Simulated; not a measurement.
# Al12N11C, r2SCAN: a self-consistent calculation at fixed positions

Program: an electronic-structure code (development build), plane waves with its own PAW datasets. The cell is a crystal's, with a point defect. It was generated, and needn't be a real material.

## Input

Lengths are in Å, energies in eV and positions fractional. Keys for the starting density, mixing and convergence are left out.

```yaml
crystal:
  lattice:
    - [0.0, 4.38137829, 4.38137829]
    - [4.38137829, 0.0, 4.38137829]
    - [6.57206744, 6.57206744, 0.0]
  atoms:
    - { symbol: Al, position: [0.0, 0.0, 0.0] }
    - { symbol: Al, position: [0.0, 0.0, 0.333333333] }
    - { symbol: Al, position: [0.0, 0.0, 0.666666667] }
    - { symbol: Al, position: [0.0, 0.5, 0.0] }
    - { symbol: Al, position: [0.0, 0.5, 0.333333333] }
    - { symbol: Al, position: [0.0, 0.5, 0.666666667] }
    - { symbol: Al, position: [0.5, 0.0, 0.0] }
    - { symbol: Al, position: [0.5, 0.0, 0.333333333] }
    - { symbol: Al, position: [0.5, 0.0, 0.666666667] }
    - { symbol: Al, position: [0.5, 0.5, 0.0] }
    - { symbol: Al, position: [0.5, 0.5, 0.333333333] }
    - { symbol: Al, position: [0.5, 0.5, 0.666666667] }
    - { symbol: "N", position: [0.125, 0.125, 0.083333333] }
    - { symbol: "N", position: [0.125, 0.125, 0.416666667] }
    - { symbol: "N", position: [0.125, 0.125, 0.75] }
    - { symbol: "N", position: [0.125, 0.625, 0.083333333] }
    - { symbol: "N", position: [0.125, 0.625, 0.416666667] }
    - { symbol: "N", position: [0.125, 0.625, 0.75] }
    - { symbol: "N", position: [0.625, 0.125, 0.083333333] }
    - { symbol: "N", position: [0.625, 0.125, 0.416666667] }
    - { symbol: "N", position: [0.625, 0.125, 0.75] }
    - { symbol: "N", position: [0.625, 0.625, 0.083333333] }
    - { symbol: "N", position: [0.625, 0.625, 0.416666667] }
    - { symbol: C, position: [0.625, 0.625, 0.75], spin: 1.0 }
kpoints:
  mp_grid: { grid: [4, 4, 3], shift: [0.0, 0.0, 0.5] }
magnetization:
  spin_polarized: true
scf:
  occupations: { method: gaussian, width: 0.0436 }
hamiltonian:
  pseudopotentials: { kind: paw }
  xc: r2scan
basis:
  ecutwfc: 500
```

## Result

- Free energy: -11002.8163 eV per cell, -458.4507 eV per atom (its zero depends on the PAW datasets)
- Energy extrapolated to zero smearing: -11002.8135 eV per cell
- Valence electrons: 95
- k-points at the start of the run: 17
- Spin: collinear
- Total spin moment of the cell: about 1.0 μB

Electrons near each atom are the smooth valence density's integral over a sphere (radii in Å: Al 1.40, N 1.02, C 1.06). The spheres may overlap, only waves up to 11 Å⁻¹ are summed, and the values aren't ionic charges. The spin moments are the program's own, from other spheres that don't overlap.

| Atom | Electrons | Spin moment, μB |
|---|---|---|
| Al 1 | 3.40 | 0.00 |
| Al 2 | 3.40 | 0.00 |
| Al 3 | 3.40 | 0.00 |
| Al 4 | 3.40 | 0.00 |
| Al 5 | 3.40 | 0.00 |
| Al 6 | 3.42 | 0.01 |
| Al 7 | 3.40 | 0.00 |
| Al 8 | 3.40 | 0.00 |
| Al 9 | 3.42 | 0.01 |
| Al 10 | 3.43 | 0.00 |
| Al 11 | 3.40 | 0.00 |
| Al 12 | 3.41 | 0.01 |
| N 13 | 5.20 | 0.00 |
| N 14 | 5.20 | 0.00 |
| N 15 | 5.19 | 0.06 |
| N 16 | 5.20 | 0.02 |
| N 17 | 5.20 | 0.02 |
| N 18 | 5.19 | 0.07 |
| N 19 | 5.20 | 0.02 |
| N 20 | 5.20 | 0.02 |
| N 21 | 5.19 | 0.07 |
| N 22 | 5.19 | 0.03 |
| N 23 | 5.19 | 0.03 |
| C 24 | 4.15 | 0.35 |

Long-wave Fourier components of the smooth valence density, as its integral over the cell times exp(-iG·r), in electrons:

| h k l | d, Å | Re | Im |
|---|---|---|---|
| 0 0 1 | 7.589 | 0.00 | -1.00 |
| 1 1 1 | 5.366 | -0.95 | 0.00 |
| 0 1 1 | 5.059 | 0.67 | 0.68 |
| 1 0 1 | 5.059 | 0.67 | 0.68 |
| 0 1 0 | 5.059 | 0.68 | -0.68 |
| 1 0 0 | 5.059 | 0.68 | -0.68 |
| 1 1 2 | 4.381 | 0.00 | -0.95 |
| 1 1 0 | 4.381 | 0.00 | 0.98 |
| 0 0 2 | 3.794 | 1.05 | 0.00 |
| 0 1 2 | 3.681 | -0.69 | 0.69 |
| 1 0 2 | 3.681 | -0.69 | 0.69 |
| 0 1 -1 | 3.681 | -0.71 | -0.70 |
| 1 0 -1 | 3.681 | -0.71 | -0.70 |
| 1 1 3 | 3.098 | 1.01 | 0.00 |

This state isn't known to be the ground state.
